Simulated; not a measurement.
# C2O4NiGaFe2, r2SCAN: a self-consistent calculation at fixed positions

Program: an electronic-structure code (development build), plane waves with its own PAW datasets. The cell is a stack of two films. It was generated, and needn't be a real material.

## Input

Lengths are in Å, energies in eV and positions fractional. Keys for the starting density, mixing and convergence are left out.

```yaml
crystal:
  lattice:
    - [4.038681, -0.031992, 0.059066]
    - [1.832535, 3.375845, 0.074202]
    - [0.106772, 0.101097, 7.185811]
  atoms:
    - { symbol: C, position: [0.468374, 0.066315, 0.209973] }
    - { symbol: C, position: [0.096246, 0.764866, 0.303283] }
    - { symbol: O, position: [0.376608, 0.348411, 0.345099] }
    - { symbol: O, position: [0.76258, 0.714049, 0.248578] }
    - { symbol: O, position: [0.161855, 0.984577, 0.164702] }
    - { symbol: O, position: [0.506073, 0.267285, 0.055425] }
    - { symbol: Ni, position: [0.076279, 0.438211, 0.50807] }
    - { symbol: Ga, position: [0.72139, 0.140901, 0.767587] }
    - { symbol: Fe, position: [0.047086, 0.453723, 0.883858] }
    - { symbol: Fe, position: [0.393698, 0.801541, 0.626516] }
kpoints:
  mp_grid: { grid: [5, 5, 3], shift: [0.0, 0.5, 0.0] }
magnetization:
  spin_polarized: false
scf:
  occupations: { method: methfessel_paxton, width: 0.0722 }
  lower_state_search: "off"
hamiltonian:
  pseudopotentials: { kind: paw }
  xc: r2scan
basis:
  ecutwfc: 500
```

## Result

- Free energy: -21370.6870 eV per cell, -2137.0687 eV per atom (its zero depends on the PAW datasets)
- Energy extrapolated to zero smearing: -21370.6871 eV per cell
- Valence electrons: 95
- k-points at the start of the run: 38
- Spin: not polarised

Electrons near each atom are the smooth valence density's integral over a sphere (radii in Å: C 1.06, O 0.95, Ni 1.38, Ga 1.40, Fe 1.40). The spheres may overlap, only waves up to 11 Å⁻¹ are summed, and the values aren't ionic charges.

| Atom | Electrons |
|---|---|
| C 1 | 5.59 |
| C 2 | 4.66 |
| O 3 | 6.24 |
| O 4 | 6.03 |
| O 5 | 5.99 |
| O 6 | 5.93 |
| Ni 7 | 19.05 |
| Ga 8 | 12.35 |
| Fe 9 | 15.53 |
| Fe 10 | 15.67 |

Long-wave Fourier components of the smooth valence density, as its integral over the cell times exp(-iG·r), in electrons:

| h k l | d, Å | Re | Im |
|---|---|---|---|
| 0 0 1 | 7.181 | -10.2 | 9.77 |
| 0 0 2 | 3.591 | -3.27 | -2.01 |
| 1 0 0 | 3.564 | 7.69 | -12.7 |
| 0 1 0 | 3.389 | -12.2 | -6.88 |
| 1 1 0 | 3.371 | -18.4 | 4.33 |
| 1 0 1 | 3.209 | -4.43 | 12.4 |
| 1 0 -1 | 3.177 | 3.84 | 8.30 |
| 1 1 1 | 3.100 | 8.55 | 9.86 |
| 0 1 1 | 3.099 | 9.17 | -10.8 |
| 0 1 -1 | 3.032 | 3.10 | -6.33 |
| 1 1 -1 | 3.005 | 0.30 | 3.39 |
| 1 0 2 | 2.546 | 5.21 | 2.30 |
| 1 0 -2 | 2.514 | 16.1 | -30.3 |
| 1 1 2 | 2.508 | -29.8 | -14.9 |

This state isn't known to be the ground state.
